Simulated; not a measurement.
# SbS4Cu3, RPBE: a self-consistent calculation at fixed positions

Program: an electronic-structure code (development build), plane waves with its own PAW datasets. The cell is strained, with displaced atoms. It was generated, and needn't be a real material.

## Input

Lengths are in Å, energies in eV and positions fractional. Keys for the starting density, mixing and convergence are left out.

```yaml
crystal:
  lattice:
    - [-0.014627, 5.525947, -0.009167]
    - [5.405894, -0.014627, 0.067235]
    - [2.628398, 2.764827, -5.333894]
  atoms:
    - { symbol: Sb, position: [0.016435, 0.000835, 0.991366] }
    - { symbol: S, position: [0.374894, 0.368023, 0.750139] }
    - { symbol: S, position: [0.60793, 0.104922, 0.266767] }
    - { symbol: S, position: [0.886963, 0.880495, 0.756588] }
    - { symbol: S, position: [0.139351, 0.612339, 0.240862] }
    - { symbol: Cu, position: [0.757334, 0.25571, 0.51429] }
    - { symbol: Cu, position: [0.2403, 0.752745, 0.506598] }
    - { symbol: Cu, position: [0.507483, 0.518211, 0.987303] }
kpoints:
  mp_grid: { grid: [4, 4, 4], shift: [0.5, 0.0, 0.0] }
magnetization:
  spin_polarized: false
scf:
  occupations: { method: fermi_dirac }
  lower_state_search: "off"
hamiltonian:
  pseudopotentials: { kind: paw }
  xc: rpbe
basis:
  ecutwfc: 420
```

## Result

- Free energy: -30007.5140 eV per cell, -3750.9392 eV per atom (its zero depends on the PAW datasets)
- Energy extrapolated to zero smearing: -30007.5064 eV per cell
- Valence electrons: 96
- k-points at the start of the run: 32
- Spin: not polarised

Electrons near each atom are the smooth valence density's integral over a sphere (radii in Å: Sb 1.40, S 1.32, Cu 1.40). The spheres may overlap, only waves up to 11 Å⁻¹ are summed, and the values aren't ionic charges.

| Atom | Electrons |
|---|---|
| Sb 1 | 13.38 |
| S 2 | 5.52 |
| S 3 | 5.39 |
| S 4 | 5.59 |
| S 5 | 5.47 |
| Cu 6 | 18.60 |
| Cu 7 | 18.66 |
| Cu 8 | 18.62 |

Long-wave Fourier components of the smooth valence density, as its integral over the cell times exp(-iG·r), in electrons:

| h k l | d, Å | Re | Im |
|---|---|---|---|
| 0 0 1 | 5.362 | -5.10 | 4.28 |
| 1 0 1 | 4.919 | -7.57 | -0.52 |
| 1 0 0 | 4.905 | -3.87 | -1.26 |
| 0 1 0 | 4.875 | -5.06 | 1.79 |
| 0 1 1 | 4.779 | -4.16 | 1.73 |
| 1 -1 0 | 3.874 | -5.67 | -0.64 |
| 1 1 1 | 3.854 | -5.48 | 1.87 |
| 1 -1 1 | 3.171 | 54.7 | 12.3 |
| 1 1 0 | 3.152 | 53.0 | 7.36 |
| 1 -1 -1 | 3.111 | 52.7 | -9.65 |
| 1 1 2 | 3.106 | 52.8 | -15.5 |
| 0 1 -1 | 3.016 | -6.58 | 2.53 |
| 1 0 2 | 3.006 | -3.37 | -1.86 |
| 1 0 -1 | 2.997 | -6.13 | -0.34 |

This state isn't known to be the ground state.
